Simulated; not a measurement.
# PdHgCl6Cs2, PBEsol: a self-consistent calculation at fixed positions

Program: an electronic-structure code (development build), plane waves with its own PAW datasets. The cell is a slab in vacuum. It was generated, and needn't be a real material.

## Input

Lengths are in Å, energies in eV and positions fractional. Keys for the starting density, mixing and convergence are left out.

```yaml
crystal:
  lattice:
    - [6.955829, 0.0, 0.0]
    - [3.436983, -12.803123, 0.0]
    - [0.0, 0.0, 19.78544884]
  atoms:
    - { symbol: Pd, position: [0.997554, 0.019875, 0.42960865] }
    - { symbol: Hg, position: [0.584304, 0.776948, 0.50440682] }
    - { symbol: Cl, position: [0.352044, 0.382455, 0.44999613] }
    - { symbol: Cl, position: [0.990983, 0.132716, 0.57039135] }
    - { symbol: Cs, position: [0.465945, 0.104683, 0.53733035] }
    - { symbol: Cs, position: [0.806066, 0.401146, 0.46929379] }
    - { symbol: Cl, position: [0.425669, 0.614752, 0.55333943] }
    - { symbol: Cl, position: [0.992703, 0.609466, 0.55626262] }
    - { symbol: Cl, position: [0.868804, 0.903825, 0.46114657] }
    - { symbol: Cl, position: [0.276431, 0.919191, 0.46840698] }
kpoints:
  mp_grid: { grid: [3, 2, 1], shift: [0.5, 0.5, 0.0] }
magnetization:
  spin_polarized: false
scf:
  occupations: { method: fermi_dirac }
  lower_state_search: "off"
hamiltonian:
  pseudopotentials: { kind: paw }
  xc: pbesol
efield:
  axis: 3
  dipole_correction: true
basis:
  ecutwfc: 420
```

## Result

- Free energy: -38115.4795 eV per cell, -3811.5479 eV per atom (its zero depends on the PAW datasets)
- Energy extrapolated to zero smearing: -38115.3352 eV per cell
- Valence electrons: 98
- k-points at the start of the run: 3
- Spin: not polarised

Electrons near each atom are the smooth valence density's integral over a sphere (radii in Å: Pd 1.40, Hg 1.40, Cl 1.28, Cs 1.40). The spheres may overlap, only waves up to 11 Å⁻¹ are summed, and the values aren't ionic charges.

| Atom | Electrons |
|---|---|
| Pd 1 | 17.42 |
| Hg 2 | 18.35 |
| Cl 3 | 6.09 |
| Cl 4 | 6.09 |
| Cs 5 | 6.68 |
| Cs 6 | 6.67 |
| Cl 7 | 5.97 |
| Cl 8 | 5.95 |
| Cl 9 | 6.35 |
| Cl 10 | 6.28 |

Long-wave Fourier components of the smooth valence density, as its integral over the cell times exp(-iG·r), in electrons:

| h k l | d, Å | Re | Im |
|---|---|---|---|
| 0 0 1 | 19.785 | -92.1 | -4.12 |
| 0 1 0 | 12.803 | 20.9 | 13.4 |
| 0 1 1 | 10.749 | -20.9 | -20.7 |
| 0 1 -1 | 10.749 | -17.3 | -6.81 |
| 0 0 2 | 9.893 | 76.0 | 7.49 |
| 0 1 2 | 7.828 | 17.7 | 26.9 |
| 0 1 -2 | 7.828 | 11.0 | 2.30 |
| 1 0 0 | 6.718 | 2.89 | 5.36 |
| 1 1 0 | 6.707 | 8.14 | -14.6 |
| 0 0 3 | 6.595 | -53.8 | -9.52 |
| 0 2 0 | 6.402 | 10.1 | 0.68 |
| 1 0 1 | 6.361 | -0.58 | -11.3 |
| 1 0 -1 | 6.361 | -1.21 | 0.21 |
| 1 1 1 | 6.352 | -4.96 | 7.26 |

This state isn't known to be the ground state.
